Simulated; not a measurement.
# Au2Ge2Ca2, a composed functional: a self-consistent calculation at fixed positions

Program: an electronic-structure code (development build), plane waves with its own PAW datasets. The cell is a known structure type with other elements put in, then strained and with its atoms displaced. It was generated, and needn't be a real material.

## Input

Lengths are in Å, energies in eV and positions fractional. Keys for the starting density, mixing and convergence are left out.

```yaml
crystal:
  lattice:
    - [-2.117385, 3.51922, 3.679275]
    - [4.279351, 0.071243, -0.039232]
    - [2.229703, 3.419031, -3.52274]
  atoms:
    - { symbol: Au, position: [0.906533, 0.669486, 0.532022] }
    - { symbol: Au, position: [0.486944, 0.696749, 0.08023] }
    - { symbol: Ge, position: [0.348051, 0.951887, 0.311503] }
    - { symbol: Ge, position: [0.729866, 0.043618, 0.670171] }
    - { symbol: Ca, position: [0.289674, 0.290094, 0.713979] }
    - { symbol: Ca, position: [0.847891, 0.26779, 0.152064] }
kpoints:
  mp_grid: { grid: [4, 5, 4], shift: [0.5, 0.0, 0.5] }
magnetization:
  spin_polarized: false
scf:
  occupations: { method: fermi_dirac }
  lower_state_search: "off"
hamiltonian:
  pseudopotentials: { kind: paw }
  xc:
    exchange: { pbe: { weight: 1.0, kappa: 0.695, mu: 0.1197 } }
    correlation: { pbe: { weight: 1.0, beta: 0.0428 } }
basis:
  ecutwfc: 420
```

## Result

- Free energy: -38096.3352 eV per cell, -6349.3892 eV per atom (its zero depends on the PAW datasets)
- Energy extrapolated to zero smearing: -38096.2978 eV per cell
- Valence electrons: 86
- k-points at the start of the run: 40
- Spin: not polarised

Electrons near each atom are the smooth valence density's integral over a sphere (radii in Å: Au 1.40, Ge 1.40, Ca 1.40). The spheres may overlap, only waves up to 11 Å⁻¹ are summed, and the values aren't ionic charges.

| Atom | Electrons |
|---|---|
| Au 1 | 18.26 |
| Au 2 | 18.24 |
| Ge 3 | 13.42 |
| Ge 4 | 13.61 |
| Ca 5 | 8.73 |
| Ca 6 | 8.89 |

Long-wave Fourier components of the smooth valence density, as its integral over the cell times exp(-iG·r), in electrons:

| h k l | d, Å | Re | Im |
|---|---|---|---|
| 1 0 0 | 5.099 | -8.57 | 8.44 |
| 0 0 1 | 4.865 | -9.16 | -3.81 |
| 1 -1 -1 | 3.704 | 5.37 | 10.5 |
| 0 1 1 | 3.695 | 3.83 | -3.21 |
| 0 1 0 | 3.640 | 7.19 | 12.1 |
| 1 -1 0 | 3.586 | -7.42 | 6.13 |
| 1 0 -1 | 3.578 | -8.39 | -14.1 |
| 1 0 1 | 3.465 | -25.6 | 2.99 |
| 2 -1 -1 | 2.586 | -17.8 | -0.40 |
| 1 1 0 | 2.581 | -6.91 | -5.11 |
| 1 1 1 | 2.578 | -10.0 | -23.1 |
| 1 -1 -2 | 2.560 | -11.1 | -2.75 |
| 2 0 0 | 2.550 | -3.69 | 23.7 |
| 0 1 2 | 2.536 | -14.5 | 22.4 |

This state isn't known to be the ground state.
